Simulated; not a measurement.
# Ru4Sb4, a composed functional: a self-consistent calculation at fixed positions

Program: an electronic-structure code (development build), plane waves with its own PAW datasets. The cell is strained, with displaced atoms. It was generated, and needn't be a real material.

## Input

Lengths are in Å, energies in eV and positions fractional. Keys for the starting density, mixing and convergence are left out.

```yaml
crystal:
  lattice:
    - [5.917001, -0.028814, -0.046027]
    - [-0.017896, 3.682057, -0.009088]
    - [-0.050805, -0.016152, 6.61966]
  atoms:
    - { symbol: Ru, position: [0.978867, 0.153424, 0.188891] }
    - { symbol: Ru, position: [0.487495, 0.785172, 0.692238] }
    - { symbol: Ru, position: [0.535137, 0.298006, 0.283237] }
    - { symbol: Ru, position: [0.057138, 0.736215, 0.799387] }
    - { symbol: Sb, position: [0.186696, 0.360087, 0.5609] }
    - { symbol: Sb, position: [0.343777, 0.687517, 0.074943] }
    - { symbol: Sb, position: [0.733798, 0.255539, 0.930527] }
    - { symbol: Sb, position: [0.806683, 0.813921, 0.431941] }
kpoints:
  mp_grid: { grid: [2, 3, 2], shift: [0, 0, 0] }
magnetization:
  spin_polarized: false
scf:
  occupations: { method: fermi_dirac, width: 0.0349 }
hamiltonian:
  pseudopotentials: { kind: paw }
  xc:
    exchange: pbe
    correlation: pbe
    exx: { coeff: 0.208, omega: 0.159 }
basis:
  ecutwfc: 420
```

## Result

The hybrid ran on the mesh above. Its free energy and density were then corrected to a 3×5×3 mesh, by adding the change that a PBE run showed between the two meshes.

- Free energy: -49469.1985 eV per cell, -6183.6498 eV per atom (its zero depends on the PAW datasets)
- Valence electrons: 124
- k-points at the start of the run: 8
- Spin: not polarised

Electrons near each atom are the smooth valence density's integral over a sphere (radii in Å: Ru 1.40, Sb 1.40). The spheres may overlap, only waves up to 11 Å⁻¹ are summed, and the values aren't ionic charges.

| Atom | Electrons |
|---|---|
| Ru 1 | 15.65 |
| Ru 2 | 15.33 |
| Ru 3 | 15.60 |
| Ru 4 | 15.61 |
| Sb 5 | 13.57 |
| Sb 6 | 13.50 |
| Sb 7 | 13.50 |
| Sb 8 | 13.56 |

Long-wave Fourier components of the smooth valence density, as its integral over the cell times exp(-iG·r), in electrons:

| h k l | d, Å | Re | Im |
|---|---|---|---|
| 0 0 1 | 6.619 | 1.18 | -1.23 |
| 1 0 0 | 5.916 | 0.36 | 1.19 |
| 1 0 -1 | 4.445 | -7.86 | -1.40 |
| 1 0 1 | 4.378 | 9.57 | 3.23 |
| 0 1 0 | 3.682 | -2.25 | 3.01 |
| 0 0 2 | 3.309 | -8.95 | -3.79 |
| 0 1 -1 | 3.224 | 23.1 | -0.01 |
| 0 1 1 | 3.211 | -22.0 | -7.03 |
| 1 -1 0 | 3.140 | -2.69 | 14.4 |
| 1 1 0 | 3.112 | 15.9 | 8.81 |
| 2 0 0 | 2.958 | 9.95 | -0.56 |
| 1 0 -2 | 2.908 | 24.9 | -2.99 |
| 1 0 2 | 2.869 | -19.6 | 5.55 |
| 1 -1 -1 | 2.841 | -21.2 | 11.8 |

This state isn't known to be the ground state.
